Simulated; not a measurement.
# PrGa6, r2SCAN: a self-consistent calculation at fixed positions

Program: an electronic-structure code (development build), plane waves with its own PAW datasets. The cell is a known structure type with other elements put in, at an estimated volume. It was generated, and needn't be a real material.

## Input

Lengths are in Å, energies in eV and positions fractional. Keys for the starting density, mixing and convergence are left out.

```yaml
crystal:
  lattice:
    - [5.265822, 0.0, 0.0]
    - [0.0, 5.265822, 0.0]
    - [0.0, 0.0, 5.265822]
  atoms:
    - { symbol: Pr, position: [0.0, 0.0, 0.0] }
    - { symbol: Ga, position: [0.5, 0.5, 0.207] }
    - { symbol: Ga, position: [0.5, 0.5, 0.793] }
    - { symbol: Ga, position: [0.207, 0.5, 0.5] }
    - { symbol: Ga, position: [0.793, 0.5, 0.5] }
    - { symbol: Ga, position: [0.5, 0.207, 0.5] }
    - { symbol: Ga, position: [0.5, 0.793, 0.5] }
kpoints:
  mp_grid: { grid: [4, 4, 4], shift: [0.0, 0.0, 0.0] }
magnetization:
  spin_polarized: false
scf:
  occupations: { method: cold, width: 0.2524 }
hamiltonian:
  pseudopotentials: { kind: paw }
  xc: r2scan
basis:
  ecutwfc: 500
```

## Result

- Free energy: -29681.9139 eV per cell, -4240.2734 eV per atom (its zero depends on the PAW datasets)
- Energy extrapolated to zero smearing: -29681.8377 eV per cell
- Valence electrons: 91
- k-points at the start of the run: 36 (the crystal's symmetry wasn't imposed)
- Spin: not polarised

Electrons near each atom are the smooth valence density's integral over a sphere (radii in Å: Pr 1.40, Ga 1.40). The spheres may overlap, only waves up to 11 Å⁻¹ are summed, and the values aren't ionic charges.

| Atom | Electrons |
|---|---|
| Pr 1 | 10.28 |
| Ga 2 | 13.15 |
| Ga 3 | 13.15 |
| Ga 4 | 13.15 |
| Ga 5 | 13.15 |
| Ga 6 | 13.15 |
| Ga 7 | 13.15 |

Long-wave Fourier components of the smooth valence density, as its integral over the cell times exp(-iG·r), in electrons:

| h k l | d, Å | Re | Im |
|---|---|---|---|
| 0 0 1 | 5.266 | -30.1 | 0.00 |
| 0 1 0 | 5.266 | -30.1 | 0.00 |
| 1 0 0 | 5.266 | -30.1 | 0.00 |
| 0 1 1 | 3.724 | 16.6 | 0.00 |
| 0 1 -1 | 3.724 | 16.6 | 0.00 |
| 1 0 1 | 3.724 | 16.6 | 0.00 |
| 1 0 -1 | 3.724 | 16.6 | 0.00 |
| 1 1 0 | 3.724 | 16.6 | 0.00 |
| 1 -1 0 | 3.724 | 16.6 | 0.00 |
| 1 1 1 | 3.040 | 20.5 | 0.00 |
| 1 1 -1 | 3.040 | 20.5 | 0.00 |
| 1 -1 1 | 3.040 | 20.5 | 0.00 |
| 1 -1 -1 | 3.040 | 20.5 | 0.00 |
| 0 0 2 | 2.633 | 23.9 | 0.00 |

This state isn't known to be the ground state.
